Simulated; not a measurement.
# SrFeO2, PBE: a self-consistent calculation at fixed positions

Program: an electronic-structure code (development build), plane waves with its own PAW datasets. The cell matches entry 4124111 of the Crystallography Open Database, at 0.978 times its volume per atom.

## Input

Lengths are in Å, energies in eV and positions fractional. Keys for the starting density, mixing and convergence are left out.

```yaml
crystal:
  lattice:
    - [3.96178, 0.0, 0.0]
    - [0.0, 3.96178, 0.0]
    - [0.0, 0.0, 3.449308]
  atoms:
    - { symbol: Sr, position: [0.5, 0.5, 0.5] }
    - { symbol: Fe, position: [0.0, 0.0, 0.0] }
    - { symbol: O, position: [0.5, 0.0, 0.0] }
    - { symbol: O, position: [0.0, 0.5, 0.0] }
kpoints:
  mp_grid: { grid: [5, 5, 5], shift: [0.5, 0.5, 0.5] }
magnetization:
  spin_polarized: false
scf:
  occupations: { method: fermi_dirac }
  lower_state_search: "off"
hamiltonian:
  pseudopotentials: { kind: paw }
  xc: pbe
basis:
  ecutwfc: 420
```

## Result

- Free energy: -9161.4429 eV per cell, -2290.3607 eV per atom (its zero depends on the PAW datasets)
- Energy extrapolated to zero smearing: -9161.3403 eV per cell
- Valence electrons: 38
- k-points at the start of the run: 18
- Spin: not polarised

Electrons near each atom are the smooth valence density's integral over a sphere (radii in Å: Sr 1.40, Fe 1.40, O 0.95). The spheres may overlap, only waves up to 11 Å⁻¹ are summed, and the values aren't ionic charges.

| Atom | Electrons |
|---|---|
| Sr 1 | 8.13 |
| Fe 2 | 15.95 |
| O 3 | 5.65 |
| O 4 | 5.65 |

Long-wave Fourier components of the smooth valence density, as its integral over the cell times exp(-iG·r), in electrons:

| h k l | d, Å | Re | Im |
|---|---|---|---|
| 0 1 0 | 3.962 | 6.77 | 0.00 |
| 1 0 0 | 3.962 | 6.77 | 0.00 |
| 0 0 1 | 3.449 | 16.4 | 0.00 |
| 1 1 0 | 2.801 | 6.68 | 0.00 |
| 1 -1 0 | 2.801 | 6.68 | 0.00 |
| 0 1 1 | 2.602 | 14.2 | 0.00 |
| 0 1 -1 | 2.602 | 14.2 | 0.00 |
| 1 0 1 | 2.602 | 14.2 | 0.00 |
| 1 0 -1 | 2.602 | 14.2 | 0.00 |
| 1 1 1 | 2.175 | -0.45 | 0.00 |
| 1 1 -1 | 2.175 | -0.45 | 0.00 |
| 1 -1 1 | 2.175 | -0.45 | 0.00 |
| 1 -1 -1 | 2.175 | -0.45 | 0.00 |
| 0 2 0 | 1.981 | 16.6 | 0.00 |

This state isn't known to be the ground state.
